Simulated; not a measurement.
# BaAlGeH, a composed functional: a self-consistent calculation at fixed positions

Program: an electronic-structure code (development build), plane waves with its own PAW datasets. The cell is strained, with displaced atoms. It was generated, and needn't be a real material.

## Input

Lengths are in Å, energies in eV and positions fractional. Keys for the starting density, mixing and convergence are left out.

```yaml
crystal:
  lattice:
    - [2.105373, 3.878944, -0.031742]
    - [-2.181662, 3.92299, 0.121748]
    - [-0.184268, 0.062385, 5.383929]
  atoms:
    - { symbol: Ba, position: [0.999223, 0.053896, 0.998943] }
    - { symbol: Al, position: [0.65277, 0.690396, 0.526126] }
    - { symbol: Ge, position: [0.345661, 0.325954, 0.449294] }
    - { symbol: H, position: [0.703188, 0.653922, 0.87591] }
kpoints:
  mp_grid: { grid: [5, 5, 4], shift: [0.0, 0.5, 0.0] }
magnetization:
  spin_polarized: false
scf:
  occupations: { method: fermi_dirac }
  lower_state_search: "off"
hamiltonian:
  pseudopotentials: { kind: paw }
  xc: { exchange: { b88: 0.41, rpbe: 0.59 }, correlation: pbe }
basis:
  ecutwfc: 420
```

## Result

- Free energy: -10825.4798 eV per cell, -2706.3699 eV per atom (its zero depends on the PAW datasets)
- Energy extrapolated to zero smearing: -10825.4786 eV per cell
- Valence electrons: 28
- k-points at the start of the run: 51
- Spin: not polarised

Electrons near each atom are the smooth valence density's integral over a sphere (radii in Å: Ba 1.40, Al 1.40, Ge 1.40, H 0.66). The spheres may overlap, only waves up to 11 Å⁻¹ are summed, and the values aren't ionic charges.

| Atom | Electrons |
|---|---|
| Ba 1 | 7.39 |
| Al 2 | 2.08 |
| Ge 3 | 13.00 |
| H 4 | 0.67 |

Long-wave Fourier components of the smooth valence density, as its integral over the cell times exp(-iG·r), in electrons:

| h k l | d, Å | Re | Im |
|---|---|---|---|
| 0 0 1 | 5.373 | -6.00 | -2.87 |
| 1 1 0 | 3.900 | -1.66 | 6.59 |
| 0 1 0 | 3.781 | -1.35 | -9.74 |
| 1 0 0 | 3.722 | -2.20 | -7.35 |
| 0 1 1 | 3.203 | 4.56 | 8.27 |
| 1 1 1 | 3.190 | 11.5 | -8.49 |
| 1 0 -1 | 3.134 | 12.4 | 6.31 |
| 1 1 -1 | 3.123 | 4.62 | -10.6 |
| 0 1 -1 | 2.992 | 10.5 | 5.98 |
| 1 0 1 | 2.990 | 5.60 | 9.25 |
| 0 0 2 | 2.686 | 10.1 | 6.02 |
| 0 1 2 | 2.269 | 2.42 | -8.72 |
| 1 2 0 | 2.241 | 9.67 | -0.90 |
| 1 1 2 | 2.236 | -5.11 | 2.47 |

This state isn't known to be the ground state.
